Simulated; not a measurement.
# Ni2BPt3Cr2, PBE with spin-orbit coupling: a self-consistent calculation at fixed positions

Program: an electronic-structure code (development build), plane waves with its own PAW datasets. The cell is a crystal's, with a point defect. It was generated, and needn't be a real material.

## Input

Lengths are in Å, energies in eV and positions fractional. Keys for the starting density, mixing and convergence are left out.

```yaml
crystal:
  lattice:
    - [3.788995, -0.025476, 0.123488]
    - [0.095651, 3.623577, 3.748719]
    - [0.146604, -3.774783, 3.902872]
  atoms:
    - { symbol: Ni, position: [0.512273, 0.74784, 0.263503], spin: 2, spin_axis: [0.02699, -0.69496, 0.71854] }
    - { symbol: Ni, position: [0.475374, 0.240258, 0.762385], spin: 2, spin_axis: [0.02699, -0.69496, 0.71854] }
    - { symbol: B, position: [0.021876, 0.484947, 0.987339] }
    - { symbol: Pt, position: [0.003147, 0.006335, 0.496019] }
    - { symbol: Pt, position: [0.562567, 0.250903, 0.251233] }
    - { symbol: Pt, position: [0.512813, 0.73177, 0.767095] }
    - { symbol: Cr, position: [0.941167, 0.033033, 0.021633], spin: 3, spin_axis: [0.02699, -0.69496, 0.71854] }
    - { symbol: Cr, position: [0.972124, 0.488448, 0.493951], spin: 3, spin_axis: [0.02699, -0.69496, 0.71854] }
kpoints:
  mp_grid: { grid: [5, 4, 4], shift: [0.0, 0.5, 0.5] }
magnetization:
  noncollinear: true
  spin_orbit: true
scf:
  occupations: { method: methfessel_paxton, width: 0.0146 }
hamiltonian:
  pseudopotentials: { kind: paw_fr }
  xc: pbe
basis:
  ecutwfc: 420
```

## Result

- Free energy: -56262.6063 eV per cell, -7032.8258 eV per atom (its zero depends on the PAW datasets)
- Energy extrapolated to zero smearing: -56262.6063 eV per cell
- Valence electrons: 121
- k-points at the start of the run: 80
- Spin: spinor wavefunctions
- Total spin moment of the cell: about (-1.8, -6.0, -1.1) μB

Electrons near each atom are the smooth valence density's integral over a sphere (radii in Å: Ni 1.38, B 1.15, Pt 1.40, Cr 1.40). The spheres may overlap, only waves up to 11 Å⁻¹ are summed, and the values aren't ionic charges. The spin moments are the program's own, under a smooth weight round each atom that overlaps its neighbours', so an atom can show some of a neighbour's spin and they needn't add up to the total.

| Atom | Electrons | Spin moment (x, y, z), μB |
|---|---|---|
| Ni 1 | 17.77 | -0.09, -0.30, -0.05 |
| Ni 2 | 17.81 | -0.09, -0.29, -0.04 |
| B 3 | 2.35 | 0.00, 0.02, 0.01 |
| Pt 4 | 17.26 | -0.04, -0.12, -0.02 |
| Pt 5 | 17.40 | -0.05, -0.15, -0.02 |
| Pt 6 | 17.04 | -0.03, -0.10, -0.01 |
| Cr 7 | 13.81 | -0.70, -2.16, -0.36 |
| Cr 8 | 13.50 | -0.70, -2.44, -0.47 |

Long-wave Fourier components of the smooth valence density, as its integral over the cell times exp(-iG·r), in electrons:

| h k l | d, Å | Re | Im |
|---|---|---|---|
| 0 0 1 | 5.421 | -11.6 | -2.36 |
| 0 1 0 | 5.208 | 11.5 | -4.21 |
| 0 1 1 | 3.817 | 10.0 | -3.83 |
| 1 0 0 | 3.783 | -19.4 | 10.1 |
| 0 1 -1 | 3.697 | 2.37 | -0.27 |
| 1 0 1 | 3.184 | -4.36 | -0.83 |
| 1 1 0 | 3.114 | 10.9 | -2.65 |
| 1 0 -1 | 3.027 | -18.2 | 3.95 |
| 1 -1 0 | 3.011 | 8.60 | 5.35 |
| 1 1 1 | 2.777 | -0.45 | -1.52 |
| 0 0 2 | 2.710 | -16.9 | 5.40 |
| 1 -1 1 | 2.659 | 13.1 | 9.18 |
| 1 1 -1 | 2.629 | 12.9 | 11.5 |
| 1 -1 -1 | 2.605 | -2.57 | 0.08 |

This state isn't known to be the ground state.
